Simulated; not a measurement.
# Na4Sb4Te4, a composed functional: a self-consistent calculation at fixed positions

Program: an electronic-structure code (development build), plane waves with its own PAW datasets. The cell is a known structure type with other elements put in, at an estimated volume. It was generated, and needn't be a real material.

## Input

Lengths are in Å, energies in eV and positions fractional. Keys for the starting density, mixing and convergence are left out.

```yaml
crystal:
  lattice:
    - [6.603226, 0.0, 0.0]
    - [0.0, 6.603226, 0.0]
    - [0.0, 0.0, 6.603226]
  atoms:
    - { symbol: Na, position: [0.9871, 0.9871, 0.9871] }
    - { symbol: Na, position: [0.5129, 0.0129, 0.4871] }
    - { symbol: Na, position: [0.4871, 0.5129, 0.0129] }
    - { symbol: Na, position: [0.0129, 0.4871, 0.5129] }
    - { symbol: Sb, position: [0.6278, 0.6278, 0.6278] }
    - { symbol: Sb, position: [0.8722, 0.3722, 0.1278] }
    - { symbol: Sb, position: [0.1278, 0.8722, 0.3722] }
    - { symbol: Sb, position: [0.3722, 0.1278, 0.8722] }
    - { symbol: Te, position: [0.3784, 0.3784, 0.3784] }
    - { symbol: Te, position: [0.1216, 0.6216, 0.8784] }
    - { symbol: Te, position: [0.8784, 0.1216, 0.6216] }
    - { symbol: Te, position: [0.6216, 0.8784, 0.1216] }
kpoints:
  mp_grid: { grid: [3, 3, 3], shift: [0.5, 0.5, 0.5] }
magnetization:
  spin_polarized: false
scf:
  occupations: { method: methfessel_paxton, width: 0.0419 }
  lower_state_search: "off"
hamiltonian:
  pseudopotentials: { kind: paw }
  xc: { exchange: r2scan, correlation: pbesol }
basis:
  ecutwfc: 500
```

## Result

- Free energy: -60008.6819 eV per cell, -5000.7235 eV per atom (its zero depends on the PAW datasets)
- Energy extrapolated to zero smearing: -60008.6813 eV per cell
- Valence electrons: 160
- k-points at the start of the run: 4
- Spin: not polarised

Electrons near each atom are the smooth valence density's integral over a sphere (radii in Å: Na 1.40, Sb 1.40, Te 1.40). The spheres may overlap, only waves up to 11 Å⁻¹ are summed, and the values aren't ionic charges.

| Atom | Electrons |
|---|---|
| Na 1 | 8.76 |
| Na 2 | 8.76 |
| Na 3 | 8.76 |
| Na 4 | 8.76 |
| Sb 5 | 12.98 |
| Sb 6 | 12.98 |
| Sb 7 | 12.98 |
| Sb 8 | 12.98 |
| Te 9 | 14.22 |
| Te 10 | 14.22 |
| Te 11 | 14.22 |
| Te 12 | 14.22 |

Long-wave Fourier components of the smooth valence density, as its integral over the cell times exp(-iG·r), in electrons:

| h k l | d, Å | Re | Im |
|---|---|---|---|
| 0 1 1 | 4.669 | 0.00 | 4.28 |
| 0 1 -1 | 4.669 | 0.00 | 4.28 |
| 1 0 1 | 4.669 | 0.00 | 4.28 |
| 1 0 -1 | 4.669 | 0.00 | -4.28 |
| 1 1 0 | 4.669 | 0.00 | 4.28 |
| 1 -1 0 | 4.669 | 0.00 | 4.28 |
| 1 1 1 | 3.812 | -2.12 | -0.68 |
| 1 1 -1 | 3.812 | -2.12 | 0.68 |
| 1 -1 1 | 3.812 | -2.12 | 0.68 |
| 1 -1 -1 | 3.812 | -2.12 | -0.68 |
| 0 0 2 | 3.302 | 27.7 | 0.00 |
| 0 2 0 | 3.302 | 27.7 | 0.00 |
| 2 0 0 | 3.302 | 27.7 | 0.00 |
| 0 1 2 | 2.953 | 0.00 | 1.60 |

This state isn't known to be the ground state.
